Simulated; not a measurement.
# ErMgCa2Ni2N2, r2SCAN: a self-consistent calculation at fixed positions

Program: an electronic-structure code (development build), plane waves with its own PAW datasets. The cell is a stack of two films. It was generated, and needn't be a real material.

## Input

Lengths are in Å, energies in eV and positions fractional. Keys for the starting density, mixing and convergence are left out.

```yaml
crystal:
  lattice:
    - [3.653799, 0.005793, -0.029359]
    - [-0.005793, -3.732042, -0.034482]
    - [-0.094176, 0.11061, 11.890082]
  atoms:
    - { symbol: Er, position: [0.578496, 0.979668, 0.238925] }
    - { symbol: Mg, position: [0.078066, 0.454962, 0.082475] }
    - { symbol: Ca, position: [0.78265, 0.098382, 0.599359] }
    - { symbol: Ca, position: [0.777029, 0.109246, 0.881216] }
    - { symbol: Ni, position: [0.280368, 0.642808, 0.449465] }
    - { symbol: Ni, position: [0.315496, 0.603222, 0.738397] }
    - { symbol: "N", position: [0.259904, 0.120009, 0.449843] }
    - { symbol: "N", position: [0.76905, 0.605287, 0.734692] }
kpoints:
  mp_grid: { grid: [5, 5, 2], shift: [0.0, 0.0, 0.5] }
magnetization:
  spin_polarized: false
scf:
  occupations: { method: fermi_dirac, width: 0.1183 }
  lower_state_search: standard
hamiltonian:
  pseudopotentials: { kind: paw }
  xc: r2scan
basis:
  ecutwfc: 500
```

## Result

- Free energy: -30129.1117 eV per cell, -3766.1390 eV per atom (its zero depends on the PAW datasets)
- Energy extrapolated to zero smearing: -30128.7774 eV per cell
- Valence electrons: 98
- k-points at the start of the run: 25
- Spin: not polarised

Electrons near each atom are the smooth valence density's integral over a sphere (radii in Å: Er 1.40, Mg 1.40, Ca 1.40, Ni 1.38, N 1.02). The spheres may overlap, only waves up to 11 Å⁻¹ are summed, and the values aren't ionic charges.

| Atom | Electrons |
|---|---|
| Er 1 | 19.90 |
| Mg 2 | 8.93 |
| Ca 3 | 8.54 |
| Ca 4 | 8.46 |
| Ni 5 | 17.98 |
| Ni 6 | 18.37 |
| N 7 | 4.78 |
| N 8 | 5.01 |

Long-wave Fourier components of the smooth valence density, as its integral over the cell times exp(-iG·r), in electrons:

| h k l | d, Å | Re | Im |
|---|---|---|---|
| 0 0 1 | 11.887 | -14.0 | 1.45 |
| 0 0 2 | 5.944 | -15.2 | -0.74 |
| 0 0 3 | 3.962 | -12.4 | -14.1 |
| 0 1 0 | 3.732 | -2.14 | 12.3 |
| 1 0 0 | 3.653 | -13.6 | -11.2 |
| 0 1 -1 | 3.579 | 3.82 | 7.66 |
| 0 1 1 | 3.542 | -1.31 | -29.3 |
| 1 0 -1 | 3.508 | 6.03 | 7.05 |
| 1 0 1 | 3.477 | 9.47 | 22.2 |
| 0 1 -2 | 3.187 | -3.04 | -10.4 |
| 1 0 -2 | 3.135 | 12.7 | -6.35 |
| 0 1 2 | 3.134 | -11.9 | -5.54 |
| 1 0 2 | 3.091 | 26.0 | -15.8 |
| 0 0 4 | 2.972 | 21.7 | 16.5 |

This state isn't known to be the ground state.
